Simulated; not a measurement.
# CaF5Pd, PBEsol with spin-orbit coupling: a self-consistent calculation at fixed positions

Program: an electronic-structure code (development build), plane waves with its own PAW datasets. The cell is a crystal's, with a point defect. It was generated, and needn't be a real material.

## Input

Lengths are in Å, energies in eV and positions fractional. Keys for the starting density, mixing and convergence are left out.

```yaml
crystal:
  lattice:
    - [2.311706, 4.230586, -0.214927]
    - [-2.648539, 4.425057, -0.016043]
    - [-2.722627, 1.414882, 5.089399]
  atoms:
    - { symbol: Ca, position: [0.498049, 0.984191, 0.526702] }
    - { symbol: F, position: [0.203713, 0.878152, 0.761602] }
    - { symbol: F, position: [0.908439, 0.464211, 0.784325] }
    - { symbol: F, position: [0.598755, 0.138399, 0.803613] }
    - { symbol: F, position: [0.756928, 0.152673, 0.180033] }
    - { symbol: F, position: [0.414997, 0.850736, 0.240074] }
    - { symbol: Pd, position: [0.04752, 0.97256, 0.028727], spin: 1, spin_axis: [-0.45814, 0.23808, 0.8564] }
kpoints:
  mp_grid: { grid: [5, 5, 4], shift: [0.5, 0.0, 0.0] }
magnetization:
  noncollinear: true
  spin_orbit: true
scf:
  occupations: { method: gaussian, width: 0.0175 }
hamiltonian:
  pseudopotentials: { kind: paw_fr }
  xc: pbesol
basis:
  ecutwfc: 420
```

## Result

- Free energy: -12704.8582 eV per cell, -1814.9797 eV per atom (its zero depends on the PAW datasets)
- Energy extrapolated to zero smearing: -12704.8582 eV per cell
- Valence electrons: 63
- k-points at the start of the run: 100
- Spin: spinor wavefunctions
- Total spin moment of the cell: about (0.4, -0.6, 0.7) μB

Electrons near each atom are the smooth valence density's integral over a sphere (radii in Å: Ca 1.40, F 0.96, Pd 1.40). The spheres may overlap, only waves up to 11 Å⁻¹ are summed, and the values aren't ionic charges. The spin moments are the program's own, under a smooth weight round each atom that overlaps its neighbours', so an atom can show some of a neighbour's spin and they needn't add up to the total.

| Atom | Electrons | Spin moment (x, y, z), μB |
|---|---|---|
| Ca 1 | 8.69 | 0.01, -0.01, 0.01 |
| F 2 | 6.73 | 0.01, -0.02, 0.02 |
| F 3 | 6.71 | 0.10, -0.14, 0.16 |
| F 4 | 6.68 | 0.01, -0.01, 0.02 |
| F 5 | 6.77 | 0.03, -0.03, 0.04 |
| F 6 | 6.82 | 0.03, -0.05, 0.04 |
| Pd 7 | 18.36 | 0.23, -0.33, 0.36 |

Long-wave Fourier components of the smooth valence density, as its integral over the cell times exp(-iG·r), in electrons:

| h k l | d, Å | Re | Im |
|---|---|---|---|
| 0 0 1 | 5.011 | 14.3 | 5.38 |
| 0 1 1 | 4.312 | 11.0 | -7.73 |
| 1 1 0 | 4.209 | 12.0 | -6.71 |
| 1 0 0 | 3.901 | 2.92 | 0.06 |
| 1 0 -1 | 3.782 | 17.3 | -3.55 |
| 0 1 0 | 3.754 | 28.9 | 1.13 |
| 1 1 1 | 3.653 | 18.6 | -5.73 |
| 0 1 2 | 2.933 | 9.02 | -6.54 |
| 1 1 -1 | 2.916 | 19.0 | 6.87 |
| 1 0 1 | 2.662 | 15.1 | 3.51 |
| 1 2 1 | 2.577 | 5.39 | 2.92 |
| 1 0 -2 | 2.550 | 6.10 | -1.46 |
| 0 0 2 | 2.506 | -7.42 | -3.65 |
| 1 -1 -1 | 2.469 | -2.15 | 1.06 |

This state isn't known to be the ground state.
